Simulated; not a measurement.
# BaAlF4, a composed functional: a self-consistent calculation at fixed positions

Program: an electronic-structure code (development build), plane waves with its own PAW datasets. The cell is a known structure type with other elements put in, at an estimated volume. It was generated, and needn't be a real material.

## Input

Lengths are in Å, energies in eV and positions fractional. Keys for the starting density, mixing and convergence are left out.

```yaml
crystal:
  lattice:
    - [3.593209, 0.0, 0.0]
    - [0.0, 3.593209, 0.0]
    - [0.0, 0.0, 6.19339]
  atoms:
    - { symbol: Ba, position: [0.5, 0.5, 0.5] }
    - { symbol: Al, position: [0.0, 0.0, 0.0] }
    - { symbol: F, position: [0.5, 0.0, 0.0] }
    - { symbol: F, position: [0.0, 0.5, 0.0] }
    - { symbol: F, position: [0.0, 0.0, 0.277] }
    - { symbol: F, position: [0.0, 0.0, 0.723] }
kpoints:
  mp_grid: { grid: [3, 3, 2], shift: [0, 0, 0] }
magnetization:
  spin_polarized: false
scf:
  occupations: { method: fermi_dirac }
hamiltonian:
  pseudopotentials: { kind: paw }
  xc:
    exchange: pbe
    correlation: pbe
    exx: { coeff: 0.204, omega: 0.238 }
basis:
  ecutwfc: 420
```

## Result

The hybrid ran on the mesh above. Its free energy and density were then corrected to a 5×5×3 mesh, by adding the change that a PBE run showed between the two meshes.

- Free energy: -9731.7188 eV per cell, -1621.9531 eV per atom (its zero depends on the PAW datasets)
- Valence electrons: 41
- k-points at the start of the run: 6
- Spin: not polarised

Electrons near each atom are the smooth valence density's integral over a sphere (radii in Å: Ba 1.40, Al 1.40, F 0.96). The spheres may overlap, only waves up to 11 Å⁻¹ are summed, and the values aren't ionic charges.

| Atom | Electrons |
|---|---|
| Ba 1 | 7.49 |
| Al 2 | 5.41 |
| F 3 | 6.87 |
| F 4 | 6.87 |
| F 5 | 6.83 |
| F 6 | 6.83 |

Long-wave Fourier components of the smooth valence density, as its integral over the cell times exp(-iG·r), in electrons:

| h k l | d, Å | Re | Im |
|---|---|---|---|
| 0 0 1 | 6.193 | 5.35 | 0.00 |
| 0 1 0 | 3.593 | 8.10 | 0.00 |
| 1 0 0 | 3.593 | 8.10 | 0.00 |
| 0 1 1 | 3.108 | 2.25 | 0.00 |
| 0 1 -1 | 3.108 | 2.25 | 0.00 |
| 1 0 1 | 3.108 | 2.25 | 0.00 |
| 1 0 -1 | 3.108 | 2.25 | 0.00 |
| 0 0 2 | 3.097 | 4.88 | 0.00 |
| 1 1 0 | 2.541 | 2.37 | 0.00 |
| 1 -1 0 | 2.541 | 2.37 | 0.00 |
| 1 1 1 | 2.351 | -12.6 | 0.00 |
| 1 1 -1 | 2.351 | -12.6 | 0.00 |
| 1 -1 1 | 2.351 | -12.6 | 0.00 |
| 1 -1 -1 | 2.351 | -12.6 | 0.00 |

This state isn't known to be the ground state.
